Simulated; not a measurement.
# F2Y, a composed functional: a self-consistent calculation at fixed positions

Program: an electronic-structure code (development build), plane waves with its own PAW datasets. The system is an isolated atom, molecule or cluster in a periodic box.

## Input

Lengths are in Å, energies in eV and positions fractional. Keys for the starting density, mixing and convergence are left out.

```yaml
crystal:
  lattice:
    - [11.610592, 0.0, 0.0]
    - [0.0, 10.727648, 0.0]
    - [0.0, 0.0, 9.893921]
  atoms:
    - { symbol: F, position: [0.387829252, 0.580250296, 0.544879431] }
    - { symbol: "Y", position: [0.479619736, 0.419749704, 0.50092631] }
    - { symbol: F, position: [0.612170748, 0.533023753, 0.455120569] }
kpoints:
  mp_grid: { grid: [1, 1, 1], shift: [0, 0, 0] }
magnetization:
  spin_polarized: false
scf:
  occupations: { method: fermi_dirac }
hamiltonian:
  pseudopotentials: { kind: paw }
  xc: { preset: r2scan0, exx: 0.158 }
total_charge: 1
basis:
  ecutwfc: 500
```

## Result

- Free energy: -5475.4984 eV per cell, -1825.1661 eV per atom (its zero depends on the PAW datasets)
- Valence electrons: 24
- k-points at the start of the run: 1
- Spin: not polarised

Electrons near each atom are the smooth valence density's integral over a sphere (radii in Å: F 0.96, Y 1.40). The spheres may overlap, only waves up to 11 Å⁻¹ are summed, and the values aren't ionic charges.

| Atom | Electrons |
|---|---|
| F 1 | 6.68 |
| Y 2 | 8.82 |
| F 3 | 6.70 |

Long-wave Fourier components of the smooth valence density, as its integral over the cell times exp(-iG·r), in electrons:

| h k l | d, Å | Re | Im |
|---|---|---|---|
| 1 0 0 | 11.611 | -19.8 | -1.11 |
| 0 1 0 | 10.728 | -21.2 | 0.90 |
| 0 0 1 | 9.894 | -22.6 | 0.06 |
| 1 1 0 | 7.879 | 18.2 | 0.65 |
| 1 -1 0 | 7.879 | 16.6 | 0.29 |
| 1 0 1 | 7.531 | 21.2 | 1.02 |
| 1 0 -1 | 7.531 | 16.1 | 1.11 |
| 0 1 1 | 7.273 | 19.4 | -0.59 |
| 0 1 -1 | 7.273 | 20.4 | -0.89 |
| 1 1 1 | 6.164 | -19.1 | -0.01 |
| 1 1 -1 | 6.164 | -15.2 | -1.44 |
| 1 -1 1 | 6.164 | -18.4 | -1.13 |
| 1 -1 -1 | 6.164 | -12.9 | 0.74 |
| 2 0 0 | 5.805 | 9.75 | 1.96 |

This state isn't known to be the ground state.
